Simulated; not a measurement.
# LuKS2, PBE: a self-consistent calculation at fixed positions

Program: an electronic-structure code (development build), plane waves with its own PAW datasets. The cell is disordered. It was generated, and needn't be a real material.

## Input

Lengths are in Å, energies in eV and positions fractional. Keys for the starting density, mixing and convergence are left out.

```yaml
crystal:
  lattice:
    - [4.545957, -0.44742, 0.109122]
    - [0.396713, 5.01063, 0.080897]
    - [0.274522, -0.4353, 4.336878]
  atoms:
    - { symbol: Lu, position: [0.617343, 0.295265, 0.554] }
    - { symbol: K, position: [0.126875, 0.812583, 0.395123] }
    - { symbol: S, position: [0.088247, 0.44266, 0.876123] }
    - { symbol: S, position: [0.693265, 0.805997, 0.923572] }
kpoints:
  mp_grid: { grid: [4, 4, 4], shift: [0.5, 0.5, 0.5] }
magnetization:
  spin_polarized: false
scf:
  occupations: { method: fermi_dirac }
  lower_state_search: "off"
hamiltonian:
  pseudopotentials: { kind: paw }
  xc: pbe
basis:
  ecutwfc: 420
```

## Result

- Free energy: -18076.9068 eV per cell, -4519.2267 eV per atom (its zero depends on the PAW datasets)
- Energy extrapolated to zero smearing: -18076.8914 eV per cell
- Valence electrons: 46
- k-points at the start of the run: 32
- Spin: not polarised

Electrons near each atom are the smooth valence density's integral over a sphere (radii in Å: Lu 1.40, K 1.40, S 1.32). The spheres may overlap, only waves up to 11 Å⁻¹ are summed, and the values aren't ionic charges.

| Atom | Electrons |
|---|---|
| Lu 1 | 22.67 |
| K 2 | 7.97 |
| S 3 | 5.32 |
| S 4 | 5.25 |

Long-wave Fourier components of the smooth valence density, as its integral over the cell times exp(-iG·r), in electrons:

| h k l | d, Å | Re | Im |
|---|---|---|---|
| 0 1 0 | 5.011 | -5.87 | -11.1 |
| 1 0 0 | 4.548 | -8.34 | 10.7 |
| 0 0 1 | 4.334 | -17.4 | 7.80 |
| 0 1 -1 | 3.411 | -6.45 | 19.0 |
| 1 -1 0 | 3.387 | -9.69 | -16.8 |
| 1 1 0 | 3.349 | 14.3 | 12.1 |
| 1 0 1 | 3.298 | 3.78 | -12.4 |
| 0 1 1 | 3.160 | 10.3 | 9.39 |
| 1 0 -1 | 2.999 | 16.1 | -1.60 |
| 1 -1 1 | 2.843 | 9.13 | 18.9 |
| 1 1 1 | 2.674 | -21.5 | -9.34 |
| 1 1 -1 | 2.627 | -17.0 | -8.50 |
| 1 -1 -1 | 2.523 | 7.47 | 19.5 |
| 0 2 0 | 2.506 | -15.9 | 13.6 |

This state isn't known to be the ground state.
